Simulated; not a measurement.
# V4O8Li2, r2SCAN: a self-consistent calculation at fixed positions

Program: an electronic-structure code (development build), plane waves with its own PAW datasets. The cell is a slab in vacuum. It was generated, and needn't be a real material.

## Input

Lengths are in Å, energies in eV and positions fractional. Keys for the starting density, mixing and convergence are left out.

```yaml
crystal:
  lattice:
    - [5.948153, 0.0, 0.0]
    - [0.064142, 8.397415, 0.0]
    - [0.0, 0.0, 18.77303742]
  atoms:
    - { symbol: V, position: [0.384034, 0.882283, 0.53524091] }
    - { symbol: V, position: [0.897447, 0.886604, 0.54010646] }
    - { symbol: V, position: [0.129511, 0.631623, 0.46019217] }
    - { symbol: V, position: [0.625445, 0.133168, 0.455937] }
    - { symbol: O, position: [0.911441, 0.651251, 0.54012033] }
    - { symbol: O, position: [0.429563, 0.107839, 0.53822128] }
    - { symbol: O, position: [0.64017, 0.37794, 0.45402262] }
    - { symbol: O, position: [0.12651, 0.389312, 0.45277702] }
    - { symbol: O, position: [0.350716, 0.650392, 0.54286633] }
    - { symbol: O, position: [0.86214, 0.118835, 0.5386776] }
    - { symbol: O, position: [0.139266, 0.872719, 0.47089871] }
    - { symbol: O, position: [0.631207, 0.880468, 0.46948665] }
    - { symbol: Li, position: [0.633953, 0.503416, 0.54722298] }
    - { symbol: Li, position: [0.139018, 0.268152, 0.54147325] }
kpoints:
  mp_grid: { grid: [3, 2, 1], shift: [0.5, 0.5, 0.0] }
magnetization:
  spin_polarized: false
scf:
  occupations: { method: fermi_dirac }
  lower_state_search: "off"
hamiltonian:
  pseudopotentials: { kind: paw }
  xc: r2scan
efield:
  axis: 3
  dipole_correction: true
basis:
  ecutwfc: 500
```

## Result

- Free energy: -16624.5721 eV per cell, -1187.4694 eV per atom (its zero depends on the PAW datasets)
- Energy extrapolated to zero smearing: -16624.3272 eV per cell
- Valence electrons: 106
- k-points at the start of the run: 3
- Spin: not polarised

Electrons near each atom are the smooth valence density's integral over a sphere (radii in Å: V 1.40, O 0.95, Li 1.40). The spheres may overlap, only waves up to 11 Å⁻¹ are summed, and the values aren't ionic charges.

| Atom | Electrons |
|---|---|
| V 1 | 12.83 |
| V 2 | 12.49 |
| V 3 | 12.14 |
| V 4 | 12.04 |
| O 5 | 5.62 |
| O 6 | 5.65 |
| O 7 | 5.43 |
| O 8 | 5.46 |
| O 9 | 5.61 |
| O 10 | 5.59 |
| O 11 | 5.71 |
| O 12 | 5.64 |
| Li 13 | 2.80 |
| Li 14 | 2.85 |

Long-wave Fourier components of the smooth valence density, as its integral over the cell times exp(-iG·r), in electrons:

| h k l | d, Å | Re | Im |
|---|---|---|---|
| 0 0 1 | 18.773 | -102 | 1.17 |
| 0 0 2 | 9.386 | 89.0 | -2.24 |
| 0 1 0 | 8.397 | 16.3 | 15.3 |
| 0 1 1 | 7.665 | -20.6 | -10.4 |
| 0 1 -1 | 7.665 | -11.2 | -19.5 |
| 0 1 2 | 6.258 | 23.4 | 5.37 |
| 0 1 -2 | 6.258 | 6.07 | 22.4 |
| 0 0 3 | 6.258 | -70.5 | 3.14 |
| 1 0 0 | 5.948 | 0.54 | -0.52 |
| 1 0 1 | 5.670 | -0.36 | 1.10 |
| 1 0 -1 | 5.670 | -0.69 | 0.09 |
| 1 0 2 | 5.024 | 0.18 | -1.70 |
| 1 0 -2 | 5.024 | 0.76 | 0.12 |
| 0 1 3 | 5.018 | -24.4 | -0.93 |

This state isn't known to be the ground state.
